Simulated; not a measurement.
# SrMoP2O8, PBE: a self-consistent calculation at fixed positions

Program: an electronic-structure code (development build), plane waves with its own PAW datasets. The cell is a known structure type with other elements put in, then strained and with its atoms displaced. It was generated, and needn't be a real material.

## Input

Lengths are in Å, energies in eV and positions fractional. Keys for the starting density, mixing and convergence are left out.

```yaml
crystal:
  lattice:
    - [4.046235, 2.562898, 0.003362]
    - [4.016952, -2.517322, -0.008849]
    - [0.644525, -0.014414, -7.543249]
  atoms:
    - { symbol: Sr, position: [0.993701, 0.997679, 0.99538] }
    - { symbol: Mo, position: [0.992567, 0.997142, 0.500125] }
    - { symbol: P, position: [0.620152, 0.632567, 0.716289] }
    - { symbol: P, position: [0.363201, 0.368619, 0.290706] }
    - { symbol: O, position: [0.300181, 0.756845, 0.690776] }
    - { symbol: O, position: [0.245796, 0.712155, 0.319659] }
    - { symbol: O, position: [0.707611, 0.229145, 0.307915] }
    - { symbol: O, position: [0.764889, 0.276923, 0.681601] }
    - { symbol: O, position: [0.774653, 0.762097, 0.561935] }
    - { symbol: O, position: [0.233491, 0.242275, 0.434407] }
    - { symbol: O, position: [0.690957, 0.677024, 0.888921] }
    - { symbol: O, position: [0.322112, 0.297491, 0.125218] }
kpoints:
  mp_grid: { grid: [4, 4, 3], shift: [0.5, 0.5, 0.5] }
magnetization:
  spin_polarized: false
scf:
  occupations: { method: fermi_dirac }
  lower_state_search: "off"
hamiltonian:
  pseudopotentials: { kind: paw }
  xc: pbe
basis:
  ecutwfc: 420
```

## Result

- Free energy: -14555.9890 eV per cell, -1212.9991 eV per atom (its zero depends on the PAW datasets)
- Energy extrapolated to zero smearing: -14555.8596 eV per cell
- Valence electrons: 82
- k-points at the start of the run: 24
- Spin: not polarised

Electrons near each atom are the smooth valence density's integral over a sphere (radii in Å: Sr 1.40, Mo 1.40, P 1.39, O 0.95). The spheres may overlap, only waves up to 11 Å⁻¹ are summed, and the values aren't ionic charges.

| Atom | Electrons |
|---|---|
| Sr 1 | 7.92 |
| Mo 2 | 13.62 |
| P 3 | 11.01 |
| P 4 | 11.84 |
| O 5 | 6.11 |
| O 6 | 6.03 |
| O 7 | 6.02 |
| O 8 | 5.99 |
| O 9 | 5.99 |
| O 10 | 6.09 |
| O 11 | 6.00 |
| O 12 | 6.08 |

Long-wave Fourier components of the smooth valence density, as its integral over the cell times exp(-iG·r), in electrons:

| h k l | d, Å | Re | Im |
|---|---|---|---|
| 0 0 1 | 7.543 | -17.0 | -0.27 |
| 1 0 0 | 4.316 | 7.33 | 0.69 |
| 0 1 0 | 4.271 | 8.20 | -0.14 |
| 1 1 0 | 4.016 | 17.4 | 1.26 |
| 1 0 1 | 3.816 | -19.8 | 0.96 |
| 0 1 1 | 3.798 | -19.7 | -0.30 |
| 0 0 2 | 3.771 | 4.66 | 0.59 |
| 1 0 -1 | 3.680 | 7.34 | -0.21 |
| 1 1 1 | 3.679 | 7.32 | -0.20 |
| 0 1 -1 | 3.640 | 8.34 | 0.25 |
| 1 1 -1 | 3.425 | -20.0 | -2.16 |
| 1 0 2 | 2.901 | 15.6 | 1.66 |
| 0 1 2 | 2.899 | 12.4 | 0.56 |
| 1 1 2 | 2.875 | -4.04 | 0.57 |

This state isn't known to be the ground state.
